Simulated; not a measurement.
# GdOs2Ru3, a composed functional: a self-consistent calculation at fixed positions

Program: an electronic-structure code (development build), plane waves with its own PAW datasets. The cell is a known structure type with other elements put in, at an estimated volume. It was generated, and needn't be a real material.

## Input

Lengths are in Å, energies in eV and positions fractional. Keys for the starting density, mixing and convergence are left out.

```yaml
crystal:
  lattice:
    - [5.780105, 0.0, 0.0]
    - [-2.890052, 5.00572, 0.0]
    - [0.0, 0.0, 3.182056]
  atoms:
    - { symbol: Gd, position: [0.0, 0.0, 0.0] }
    - { symbol: Os, position: [0.3333, 0.6667, 0.0] }
    - { symbol: Os, position: [0.6666, 0.3333, 0.0] }
    - { symbol: Ru, position: [0.5, 0.0, 0.5] }
    - { symbol: Ru, position: [0.5, 0.5, 0.5] }
    - { symbol: Ru, position: [0.0, 0.5, 0.5] }
kpoints:
  mp_grid: { grid: [4, 4, 6], shift: [0.0, 0.0, 0.0] }
magnetization:
  spin_polarized: false
scf:
  occupations: { method: fermi_dirac }
  lower_state_search: standard
hamiltonian:
  pseudopotentials: { kind: paw }
  xc: { exchange: r2scan, correlation: pbesol }
basis:
  ecutwfc: 500
```

## Result

- Free energy: -49857.9378 eV per cell, -8309.6563 eV per atom (its zero depends on the PAW datasets)
- Energy extrapolated to zero smearing: -49857.7864 eV per cell
- Valence electrons: 98
- k-points at the start of the run: 52 (the crystal's symmetry wasn't imposed)
- Spin: not polarised

Electrons near each atom are the smooth valence density's integral over a sphere (radii in Å: Gd 1.40, Os 1.40, Ru 1.40). The spheres may overlap, only waves up to 11 Å⁻¹ are summed, and the values aren't ionic charges.

| Atom | Electrons |
|---|---|
| Gd 1 | 15.93 |
| Os 2 | 16.07 |
| Os 3 | 16.07 |
| Ru 4 | 16.17 |
| Ru 5 | 16.16 |
| Ru 6 | 16.16 |

Long-wave Fourier components of the smooth valence density, as its integral over the cell times exp(-iG·r), in electrons:

| h k l | d, Å | Re | Im |
|---|---|---|---|
| 0 1 0 | 5.006 | -11.7 | 0.00 |
| 1 0 0 | 5.006 | -11.7 | 0.00 |
| 1 -1 0 | 5.006 | -11.7 | 0.00 |
| 0 0 1 | 3.182 | -0.15 | 0.00 |
| 1 1 0 | 2.890 | 18.3 | 0.01 |
| 1 -2 0 | 2.890 | 18.3 | 0.01 |
| 2 -1 0 | 2.890 | 18.3 | 0.01 |
| 0 1 1 | 2.685 | 10.1 | 0.00 |
| 0 1 -1 | 2.685 | 10.1 | 0.00 |
| 1 0 1 | 2.685 | 10.1 | 0.00 |
| 1 0 -1 | 2.685 | 10.1 | 0.00 |
| 1 -1 1 | 2.685 | 10.1 | 0.00 |
| 1 -1 -1 | 2.685 | 10.1 | 0.00 |
| 0 2 0 | 2.503 | 25.5 | 0.00 |

This state isn't known to be the ground state.
